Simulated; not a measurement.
# Ag3Sc, PBEsol: a self-consistent calculation at fixed positions

Program: an electronic-structure code (development build), plane waves with its own PAW datasets. The cell is a known structure type with other elements put in, at an estimated volume. It was generated, and needn't be a real material.

## Input

Lengths are in Å, energies in eV and positions fractional. Keys for the starting density, mixing and convergence are left out.

```yaml
crystal:
  lattice:
    - [4.215908, 0.0, 0.0]
    - [0.0, 4.215908, 0.0]
    - [0.0, 0.0, 4.215908]
  atoms:
    - { symbol: Ag, position: [0.0, 0.5, 0.5] }
    - { symbol: Ag, position: [0.5, 0.0, 0.5] }
    - { symbol: Ag, position: [0.5, 0.5, 0.0] }
    - { symbol: Sc, position: [0.0, 0.0, 0.0] }
kpoints:
  mp_grid: { grid: [4, 4, 4], shift: [0.0, 0.0, 0.0] }
magnetization:
  spin_polarized: false
scf:
  occupations: { method: cold, width: 0.011 }
  lower_state_search: "off"
hamiltonian:
  pseudopotentials: { kind: paw }
  xc: pbesol
basis:
  ecutwfc: 420
```

## Result

- Free energy: -24678.5495 eV per cell, -6169.6374 eV per atom (its zero depends on the PAW datasets)
- Energy extrapolated to zero smearing: -24678.5493 eV per cell
- Valence electrons: 68
- k-points at the start of the run: 10
- Spin: not polarised

Electrons near each atom are the smooth valence density's integral over a sphere (radii in Å: Ag 1.40, Sc 1.40). The spheres may overlap, only waves up to 11 Å⁻¹ are summed, and the values aren't ionic charges.

| Atom | Electrons |
|---|---|
| Ag 1 | 18.10 |
| Ag 2 | 18.10 |
| Ag 3 | 18.10 |
| Sc 4 | 9.40 |

Long-wave Fourier components of the smooth valence density, as its integral over the cell times exp(-iG·r), in electrons:

| h k l | d, Å | Re | Im |
|---|---|---|---|
| 0 0 1 | 4.216 | -7.38 | 0.00 |
| 0 1 0 | 4.216 | -7.38 | 0.00 |
| 1 0 0 | 4.216 | -7.38 | 0.00 |
| 0 1 1 | 2.981 | -6.34 | 0.00 |
| 0 1 -1 | 2.981 | -6.34 | 0.00 |
| 1 0 1 | 2.981 | -6.34 | 0.00 |
| 1 0 -1 | 2.981 | -6.34 | 0.00 |
| 1 1 0 | 2.981 | -6.34 | 0.00 |
| 1 -1 0 | 2.981 | -6.34 | 0.00 |
| 1 1 1 | 2.434 | 36.6 | 0.00 |
| 1 1 -1 | 2.434 | 36.6 | 0.00 |
| 1 -1 1 | 2.434 | 36.6 | 0.00 |
| 1 -1 -1 | 2.434 | 36.6 | 0.00 |
| 0 0 2 | 2.108 | 31.1 | 0.00 |

This state isn't known to be the ground state.
